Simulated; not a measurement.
# S4SiInCd, ωPBEh: a self-consistent calculation at fixed positions

Program: an electronic-structure code (development build), plane waves with its own PAW datasets. The cell is a known structure type with other elements put in, then strained and with its atoms displaced. It was generated, and needn't be a real material.

## Input

Lengths are in Å, energies in eV and positions fractional. Keys for the starting density, mixing and convergence are left out.

```yaml
crystal:
  lattice:
    - [3.91672, 0.063557, 0.052511]
    - [-1.903318, 3.350442, -0.034168]
    - [0.170676, -0.029696, 12.623662]
  atoms:
    - { symbol: S, position: [0.984834, 0.97991, 0.350146] }
    - { symbol: S, position: [0.295356, 0.640851, 0.094604] }
    - { symbol: Si, position: [0.282846, 0.628603, 0.285592] }
    - { symbol: In, position: [0.319301, 0.667441, 0.809019] }
    - { symbol: Cd, position: [0.98245, 0.982175, 0.540507] }
    - { symbol: S, position: [0.673248, 0.311453, 0.92564] }
    - { symbol: S, position: [0.353951, 0.675209, 0.609915] }
kpoints:
  mp_grid: { grid: [3, 3, 1], shift: [0, 0, 0] }
magnetization:
  spin_polarized: false
scf:
  occupations: { method: fermi_dirac }
hamiltonian:
  pseudopotentials: { kind: paw }
  xc: wpbeh
basis:
  ecutwfc: 420
```

## Result

The hybrid ran on the mesh above. Its free energy and density were then corrected to a 5×5×2 mesh, by adding the change that a PBE run showed between the two meshes.

- Free energy: -18103.6130 eV per cell, -2586.2304 eV per atom (its zero depends on the PAW datasets)
- Valence electrons: 61
- k-points at the start of the run: 5
- Spin: not polarised

Electrons near each atom are the smooth valence density's integral over a sphere (radii in Å: S 1.32, Si 1.40, In 1.40, Cd 1.40). The spheres may overlap, only waves up to 11 Å⁻¹ are summed, and the values aren't ionic charges.

| Atom | Electrons |
|---|---|
| S 1 | 5.45 |
| S 2 | 5.02 |
| Si 3 | 3.14 |
| In 4 | 11.34 |
| Cd 5 | 18.99 |
| S 6 | 5.07 |
| S 7 | 5.54 |

Long-wave Fourier components of the smooth valence density, as its integral over the cell times exp(-iG·r), in electrons:

| h k l | d, Å | Re | Im |
|---|---|---|---|
| 0 0 1 | 12.620 | -12.9 | 11.3 |
| 0 0 2 | 6.310 | 9.17 | -0.97 |
| 0 0 3 | 4.207 | -13.6 | 10.5 |
| 1 0 0 | 3.436 | 9.51 | -9.79 |
| 0 1 0 | 3.381 | 7.93 | 12.5 |
| 1 -1 0 | 3.341 | 6.98 | 10.6 |
| 1 0 1 | 3.333 | -13.0 | -5.35 |
| 1 0 -1 | 3.298 | -21.3 | 1.06 |
| 0 1 -1 | 3.270 | -13.1 | -0.01 |
| 0 1 1 | 3.261 | -22.9 | -4.19 |
| 1 -1 1 | 3.250 | -23.5 | -3.19 |
| 1 -1 -1 | 3.209 | -14.2 | 3.39 |
| 0 0 4 | 3.155 | 0.32 | -22.5 |
| 1 0 2 | 3.045 | 11.5 | 2.22 |

This state isn't known to be the ground state.
